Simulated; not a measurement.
# Sc2MnBa3O9, a composed functional +U: a self-consistent calculation at fixed positions

Program: an electronic-structure code (development build), plane waves with its own PAW datasets. The cell is a known structure type with other elements put in, at an estimated volume. It was generated, and needn't be a real material.

## Input

Lengths are in Å, energies in eV and positions fractional. Keys for the starting density, mixing and convergence are left out.

```yaml
crystal:
  lattice:
    - [2.923041, 5.062843, 0.0]
    - [-2.923031, 5.062843, 0.0]
    - [0.0, 0.0, 7.184953]
  atoms:
    - { symbol: Sc, position: [0.3333, 0.3334, 0.174] }
    - { symbol: Sc, position: [0.6667, 0.6666, 0.826] }
    - { symbol: Mn, position: [0.0, 0.0, 0.5] }
    - { symbol: Ba, position: [0.0, 0.0, 0.0] }
    - { symbol: Ba, position: [0.3333, 0.3334, 0.6659] }
    - { symbol: Ba, position: [0.6667, 0.6666, 0.3341] }
    - { symbol: O, position: [0.5, 0.5, 0.0] }
    - { symbol: O, position: [0.0, 0.5, 0.0] }
    - { symbol: O, position: [0.5, 0.0, 0.0] }
    - { symbol: O, position: [0.1732, 0.1732, 0.3216] }
    - { symbol: O, position: [0.6536, 0.1732, 0.3216] }
    - { symbol: O, position: [0.1732, 0.6536, 0.3216] }
    - { symbol: O, position: [0.3464, 0.8268, 0.6784] }
    - { symbol: O, position: [0.8268, 0.8268, 0.6784] }
    - { symbol: O, position: [0.8268, 0.3464, 0.6784] }
kpoints:
  mp_grid: { grid: [4, 4, 3], shift: [0.0, 0.0, 0.5] }
magnetization:
  spin_polarized: false
scf:
  occupations: { method: fermi_dirac }
  lower_state_search: "off"
hamiltonian:
  pseudopotentials: { kind: paw }
  xc: { exchange: r2scan, correlation: pbesol }
  hubbard:
    projectors: all-electron-ortho-atomic
    sites: [{ species: Mn, l: d, u_eff: 1.4 }]
basis:
  ecutwfc: 500
```

## Result

- Free energy: -31262.6773 eV per cell, -2084.1785 eV per atom (its zero depends on the PAW datasets)
- Energy extrapolated to zero smearing: -31262.4477 eV per cell
- Valence electrons: 121
- k-points at the start of the run: 17
- Spin: not polarised

Electrons near each atom are the smooth valence density's integral over a sphere (radii in Å: Sc 1.40, Mn 1.40, Ba 1.40, O 0.95). The spheres may overlap, only waves up to 11 Å⁻¹ are summed, and the values aren't ionic charges.

| Atom | Electrons |
|---|---|
| Sc 1 | 10.63 |
| Sc 2 | 10.63 |
| Mn 3 | 14.10 |
| Ba 4 | 7.36 |
| Ba 5 | 7.35 |
| Ba 6 | 7.35 |
| O 7 | 5.65 |
| O 8 | 5.65 |
| O 9 | 5.65 |
| O 10 | 5.66 |
| O 11 | 5.66 |
| O 12 | 5.66 |
| O 13 | 5.66 |
| O 14 | 5.66 |
| O 15 | 5.66 |

Eigenvalues of the Hubbard occupation matrices (for one spin):

- Mn 3 3d: 0.26 0.33 0.33 0.84 0.84

Long-wave Fourier components of the smooth valence density, as its integral over the cell times exp(-iG·r), in electrons:

| h k l | d, Å | Re | Im |
|---|---|---|---|
| 0 0 1 | 7.185 | -2.57 | 0.00 |
| 1 1 0 | 5.063 | 2.48 | 0.00 |
| 1 0 0 | 5.063 | 2.48 | 0.00 |
| 0 1 0 | 5.063 | 2.47 | 0.00 |
| 1 0 1 | 4.139 | -27.2 | 0.00 |
| 1 0 -1 | 4.139 | -1.25 | 0.00 |
| 1 1 1 | 4.139 | -1.25 | 0.00 |
| 1 1 -1 | 4.139 | -27.2 | 0.00 |
| 0 1 1 | 4.139 | -27.2 | 0.00 |
| 0 1 -1 | 4.139 | -1.26 | 0.00 |
| 0 0 2 | 3.592 | -0.65 | 0.00 |
| 1 0 2 | 2.930 | 4.98 | 0.00 |
| 1 0 -2 | 2.930 | 19.1 | 0.00 |
| 1 1 2 | 2.930 | 19.1 | 0.00 |

This state isn't known to be the ground state.
